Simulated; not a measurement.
# PdMn3N, r2SCAN +U with spin-orbit coupling: a self-consistent calculation at fixed positions

Program: an electronic-structure code (development build), plane waves with its own PAW datasets. The cell matches entry 1009045 of the Crystallography Open Database, at 1.046 times its volume per atom.

## Input

Lengths are in Å, energies in eV and positions fractional. Keys for the starting density, mixing and convergence are left out.

```yaml
crystal:
  lattice:
    - [4.038845, 0.0, 0.0]
    - [0.0, 4.038845, 0.0]
    - [0.0, 0.0, 4.038845]
  atoms:
    - { symbol: Pd, position: [0.0, 0.0, 0.0], spin: 1, spin_axis: [0.0, 0.0, 1.0] }
    - { symbol: Mn, position: [0.0, 0.5, 0.5], spin: -4.5, spin_axis: [0.0, 0.0, 1.0] }
    - { symbol: Mn, position: [0.5, 0.0, 0.5], spin: 4.5, spin_axis: [0.0, 0.0, 1.0] }
    - { symbol: Mn, position: [0.5, 0.5, 0.0], spin: -4.5, spin_axis: [0.0, 0.0, 1.0] }
    - { symbol: "N", position: [0.5, 0.5, 0.5] }
kpoints:
  mp_grid: { grid: [5, 5, 5], shift: [0.5, 0.5, 0.5] }
magnetization:
  noncollinear: true
  spin_orbit: true
scf:
  occupations: { method: fermi_dirac }
hamiltonian:
  pseudopotentials: { kind: paw_fr }
  xc: r2scan
  hubbard:
    projectors: all-electron-ortho-atomic
    sites:
      - { species: Mn, l: d, u_eff: 2.79 }
      - { species: Pd, l: d, u_eff: 2.68 }
basis:
  ecutwfc: 500
```

## Result

- Free energy: -19071.0005 eV per cell, -3814.2001 eV per atom (its zero depends on the PAW datasets)
- Energy extrapolated to zero smearing: -19070.9753 eV per cell
- Valence electrons: 68
- k-points at the start of the run: 27
- Spin: spinor wavefunctions
- Total spin moment of the cell: about (0.0, 0.0, -4.1) μB

Electrons near each atom are the smooth valence density's integral over a sphere (radii in Å: Pd 1.40, Mn 1.40, N 1.02). The spheres may overlap, only waves up to 11 Å⁻¹ are summed, and the values aren't ionic charges. The spin moments are the program's own, under a smooth weight round each atom that overlaps its neighbours', so an atom can show some of a neighbour's spin and they needn't add up to the total.

| Atom | Electrons | Spin moment (x, y, z), μB |
|---|---|---|
| Pd 1 | 17.46 | 0.00, 0.00, -0.04 |
| Mn 2 | 14.46 | 0.00, 0.00, -3.89 |
| Mn 3 | 14.47 | 0.00, 0.00, 3.91 |
| Mn 4 | 14.46 | 0.00, 0.00, -3.89 |
| N 5 | 5.14 | 0.00, 0.00, -0.23 |

Eigenvalues of the Hubbard occupation matrices (spin and orbital together):

- Pd 1 4d: 0.94 0.95 0.95 0.96 0.96 0.97 0.97 0.97 0.97 0.98
- Mn 2 3d: 0.04 0.06 0.08 0.12 0.25 0.89 0.98 0.99 0.99 0.99
- Mn 3 3d: 0.05 0.07 0.07 0.07 0.28 0.91 0.98 0.98 0.98 0.99
- Mn 4 3d: 0.04 0.06 0.08 0.12 0.25 0.89 0.98 0.99 0.99 0.99

Long-wave Fourier components of the smooth valence density, as its integral over the cell times exp(-iG·r), in electrons:

| h k l | d, Å | Re | Im |
|---|---|---|---|
| 0 0 1 | 4.039 | -1.87 | 0.00 |
| 0 1 0 | 4.039 | -1.88 | 0.00 |
| 1 0 0 | 4.039 | -1.87 | 0.00 |
| 0 1 1 | 2.856 | 4.53 | 0.00 |
| 0 1 -1 | 2.856 | 4.53 | 0.00 |
| 1 0 1 | 2.856 | 4.55 | 0.00 |
| 1 0 -1 | 2.856 | 4.55 | 0.00 |
| 1 1 0 | 2.856 | 4.53 | 0.00 |
| 1 -1 0 | 2.856 | 4.53 | 0.00 |
| 1 1 1 | 2.332 | 32.3 | 0.00 |
| 1 1 -1 | 2.332 | 32.3 | 0.00 |
| 1 -1 1 | 2.332 | 32.3 | 0.00 |
| 1 -1 -1 | 2.332 | 32.3 | 0.00 |
| 0 0 2 | 2.019 | 32.6 | 0.00 |

This state isn't known to be the ground state.
